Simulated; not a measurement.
# O10La3Re2, PBEsol: a self-consistent calculation at fixed positions

Program: an electronic-structure code (development build), plane waves with its own PAW datasets. The cell is a slab in vacuum. It was generated, and needn't be a real material.

## Input

Lengths are in Å, energies in eV and positions fractional. Keys for the starting density, mixing and convergence are left out.

```yaml
crystal:
  lattice:
    - [5.393978, 0.0, 0.0]
    - [2.071717, 6.442294, 0.0]
    - [0.0, 0.0, 22.28727293]
  atoms:
    - { symbol: O, position: [0.663697, 0.608733, 0.47423655] }
    - { symbol: O, position: [0.325672, 0.477258, 0.39127327] }
    - { symbol: O, position: [0.836972, 0.86619, 0.52909186] }
    - { symbol: O, position: [0.050485, 0.473512, 0.57758604] }
    - { symbol: La, position: [0.676929, 0.728792, 0.60872673] }
    - { symbol: La, position: [0.19646, 0.605192, 0.49256285] }
    - { symbol: O, position: [0.869773, 0.82191, 0.41282084] }
    - { symbol: O, position: [0.531739, 0.41027, 0.57641609] }
    - { symbol: O, position: [0.088185, 0.293805, 0.45934868] }
    - { symbol: O, position: [0.318523, 0.923712, 0.51893234] }
    - { symbol: La, position: [0.949055, 0.176325, 0.5547871] }
    - { symbol: Re, position: [0.620743, 0.894209, 0.4655891] }
    - { symbol: Re, position: [0.346468, 0.207734, 0.39962216] }
    - { symbol: O, position: [0.615446, 0.185298, 0.4649727] }
    - { symbol: O, position: [0.358685, 0.918499, 0.39462311] }
kpoints:
  mp_grid: { grid: [4, 3, 1], shift: [0.5, 0.0, 0.0] }
magnetization:
  spin_polarized: false
scf:
  occupations: { method: fermi_dirac }
hamiltonian:
  pseudopotentials: { kind: paw }
  xc: pbesol
basis:
  ecutwfc: 420
```

## Result

- Free energy: -45569.0434 eV per cell, -3037.9362 eV per atom (its zero depends on the PAW datasets)
- Energy extrapolated to zero smearing: -45568.9023 eV per cell
- Valence electrons: 123
- k-points at the start of the run: 6
- Spin: not polarised

Electrons near each atom are the smooth valence density's integral over a sphere (radii in Å: O 0.95, La 1.40, Re 1.40). The spheres may overlap, only waves up to 11 Å⁻¹ are summed, and the values aren't ionic charges.

| Atom | Electrons |
|---|---|
| O 1 | 5.65 |
| O 2 | 5.66 |
| O 3 | 5.91 |
| O 4 | 5.63 |
| La 5 | 8.25 |
| La 6 | 8.30 |
| O 7 | 5.71 |
| O 8 | 5.50 |
| O 9 | 5.65 |
| O 10 | 5.72 |
| La 11 | 8.32 |
| Re 12 | 15.26 |
| Re 13 | 14.35 |
| O 14 | 5.66 |
| O 15 | 5.62 |

Long-wave Fourier components of the smooth valence density, as the integral over the cell of the density times exp(-iG·r), in electrons:

| h k l | d, Å | Re | Im |
|---|---|---|---|
| 0 0 1 | 22.287 | -110 | -9.15 |
| 0 0 2 | 11.144 | 76.6 | 15.1 |
| 0 0 3 | 7.429 | -36.1 | -15.8 |
| 0 1 0 | 6.442 | 5.28 | 4.38 |
| 0 1 1 | 6.189 | -10.3 | -11.6 |
| 0 1 -1 | 6.189 | -0.69 | 2.57 |
| 0 1 2 | 5.577 | 12.5 | 16.8 |
| 0 1 -2 | 5.577 | -0.43 | -6.67 |
| 0 0 4 | 5.572 | 2.79 | 11.6 |
| 1 0 0 | 5.135 | -13.1 | -0.35 |
| 1 0 1 | 5.004 | -1.14 | 6.80 |
| 1 0 -1 | 5.004 | 22.3 | -9.12 |
| 0 1 3 | 4.867 | -10.6 | -18.9 |
| 0 1 -3 | 4.867 | -2.63 | 6.06 |

This state isn't known to be the ground state.
